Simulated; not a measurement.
# Si2LaRe2, LDA with spin-orbit coupling: a self-consistent calculation at fixed positions

Program: an electronic-structure code (development build), plane waves with its own PAW datasets. The cell is a known structure type with other elements put in, then strained and with its atoms displaced. It was generated, and needn't be a real material.

## Input

Lengths are in Å, energies in eV and positions fractional. Keys for the starting density, mixing and convergence are left out.

```yaml
crystal:
  lattice:
    - [0.004872, 4.036936, -0.009448]
    - [4.045783, 0.004872, -0.01431]
    - [2.044021, 2.033245, -5.309912]
  atoms:
    - { symbol: Si, position: [0.327135, 0.394832, 0.211948] }
    - { symbol: Si, position: [0.605094, 0.7116, 0.752363] }
    - { symbol: La, position: [0.007493, 0.998053, 0.950819] }
    - { symbol: Re, position: [0.757864, 0.20649, 0.511543], spin: 2, spin_axis: [0.3383, 0.33651, -0.87882] }
    - { symbol: Re, position: [0.273396, 0.803683, 0.480643], spin: 2, spin_axis: [0.3383, 0.33651, -0.87882] }
kpoints:
  mp_grid: { grid: [5, 5, 4], shift: [0.0, 0.0, 0.0] }
magnetization:
  noncollinear: true
  spin_orbit: true
scf:
  occupations: { method: cold, width: 0.0357 }
hamiltonian:
  pseudopotentials: { kind: paw_fr }
  xc: lda
basis:
  ecutwfc: 420
```

## Result

- Free energy: -28564.3679 eV per cell, -5712.8736 eV per atom (its zero depends on the PAW datasets)
- Energy extrapolated to zero smearing: -28564.3679 eV per cell
- Valence electrons: 49
- k-points at the start of the run: 100
- Spin: spinor wavefunctions, with every site's spin moment under 0.01 μB

Electrons near each atom are the smooth valence density's integral over a sphere (radii in Å: Si 1.40, La 1.40, Re 1.40). The spheres may overlap, only waves up to 11 Å⁻¹ are summed, and the values aren't ionic charges.

| Atom | Electrons |
|---|---|
| Si 1 | 3.95 |
| Si 2 | 4.82 |
| La 3 | 8.45 |
| Re 4 | 14.27 |
| Re 5 | 13.93 |

Long-wave Fourier components of the smooth valence density, as its integral over the cell times exp(-iG·r), in electrons:

| h k l | d, Å | Re | Im |
|---|---|---|---|
| 0 0 1 | 5.298 | -16.4 | 1.88 |
| 0 1 1 | 3.788 | -2.13 | 2.64 |
| 1 0 1 | 3.778 | 1.55 | 0.50 |
| 0 1 0 | 3.771 | 10.0 | 0.54 |
| 1 0 0 | 3.767 | 2.38 | -0.62 |
| 1 1 1 | 2.861 | -9.77 | 2.57 |
| 1 -1 0 | 2.854 | -9.82 | 1.91 |
| 0 1 2 | 2.670 | 4.77 | 1.77 |
| 1 0 2 | 2.664 | 5.40 | 1.96 |
| 1 0 -1 | 2.652 | 6.06 | -1.26 |
| 0 1 -1 | 2.651 | -1.58 | -1.13 |
| 0 0 2 | 2.649 | 15.0 | 2.12 |
| 1 1 2 | 2.526 | 16.2 | 0.51 |
| 1 -1 -1 | 2.514 | 15.9 | -2.10 |

This state isn't known to be the ground state.
